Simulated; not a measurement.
# Be4Sn8, PBE: a self-consistent calculation at fixed positions

Program: an electronic-structure code (development build), plane waves with its own PAW datasets. The cell is a known structure type with other elements put in, at an estimated volume, with no exact symmetry. It was generated, and needn't be a real material.

## Input

Lengths are in Å, energies in eV and positions fractional. Keys for the starting density, mixing and convergence are left out.

```yaml
crystal:
  lattice:
    - [-0.06465278, 5.44778838, -0.00063543]
    - [0.0813621, -2.72497634, 9.69664857]
    - [4.62380015, 2.66770384, 0.02471188]
  atoms:
    - { symbol: Be, position: [0.117763, 0.216216, 0.99482] }
    - { symbol: Be, position: [0.858649, 0.769389, 0.004136] }
    - { symbol: Be, position: [0.110157, 0.237077, 0.515358] }
    - { symbol: Be, position: [0.407892, 0.721424, 0.50362] }
    - { symbol: Sn, position: [0.35689, 0.824609, 0.040707] }
    - { symbol: Sn, position: [0.636167, 0.184156, 0.952748] }
    - { symbol: Sn, position: [0.857491, 0.662341, 0.488536] }
    - { symbol: Sn, position: [0.677461, 0.329586, 0.542771] }
    - { symbol: Sn, position: [0.791802, 0.984888, 0.327403] }
    - { symbol: Sn, position: [0.136027, 0.999942, 0.736843] }
    - { symbol: Sn, position: [0.481583, 0.485592, 0.154114] }
    - { symbol: Sn, position: [0.063289, 0.501663, 0.855384] }
kpoints:
  mp_grid: { grid: [4, 2, 4], shift: [0.0, 0.5, 0.5] }
magnetization:
  spin_polarized: false
scf:
  occupations: { method: fermi_dirac }
hamiltonian:
  pseudopotentials: { kind: paw }
  xc: pbe
basis:
  ecutwfc: 420
```

## Result

- Free energy: -48558.8467 eV per cell, -4046.5706 eV per atom (its zero depends on the PAW datasets)
- Energy extrapolated to zero smearing: -48558.7589 eV per cell
- Valence electrons: 120
- k-points at the start of the run: 16
- Spin: not polarised

Electrons near each atom are the smooth valence density's integral over a sphere (radii in Å: Be 1.31, Sn 1.40). The spheres may overlap, only waves up to 11 Å⁻¹ are summed, and the values aren't ionic charges.

| Atom | Electrons |
|---|---|
| Be 1 | 1.69 |
| Be 2 | 1.70 |
| Be 3 | 1.60 |
| Be 4 | 1.60 |
| Sn 5 | 12.23 |
| Sn 6 | 12.34 |
| Sn 7 | 12.24 |
| Sn 8 | 12.28 |
| Sn 9 | 12.27 |
| Sn 10 | 12.32 |
| Sn 11 | 12.24 |
| Sn 12 | 12.24 |

Long-wave Fourier components of the smooth valence density, as its integral over the cell times exp(-iG·r), in electrons:

| h k l | d, Å | Re | Im |
|---|---|---|---|
| 0 1 0 | 9.696 | -1.53 | -0.44 |
| 0 2 0 | 4.848 | 14.1 | 3.20 |
| 0 0 1 | 4.655 | 6.43 | 3.51 |
| 1 -1 0 | 4.620 | -9.45 | -11.7 |
| 1 0 0 | 4.609 | -1.16 | 13.4 |
| 1 0 1 | 4.530 | -2.34 | -4.87 |
| 1 -1 1 | 4.519 | -1.49 | -0.76 |
| 0 1 1 | 4.214 | 9.55 | -0.41 |
| 0 1 -1 | 4.179 | -6.95 | -1.71 |
| 1 -2 0 | 3.838 | 6.04 | -0.14 |
| 1 1 0 | 3.818 | 15.9 | 7.29 |
| 1 1 1 | 3.786 | 15.4 | -6.53 |
| 1 -2 1 | 3.767 | 17.0 | 13.9 |
| 0 2 1 | 3.375 | 7.58 | 1.03 |

This state isn't known to be the ground state.
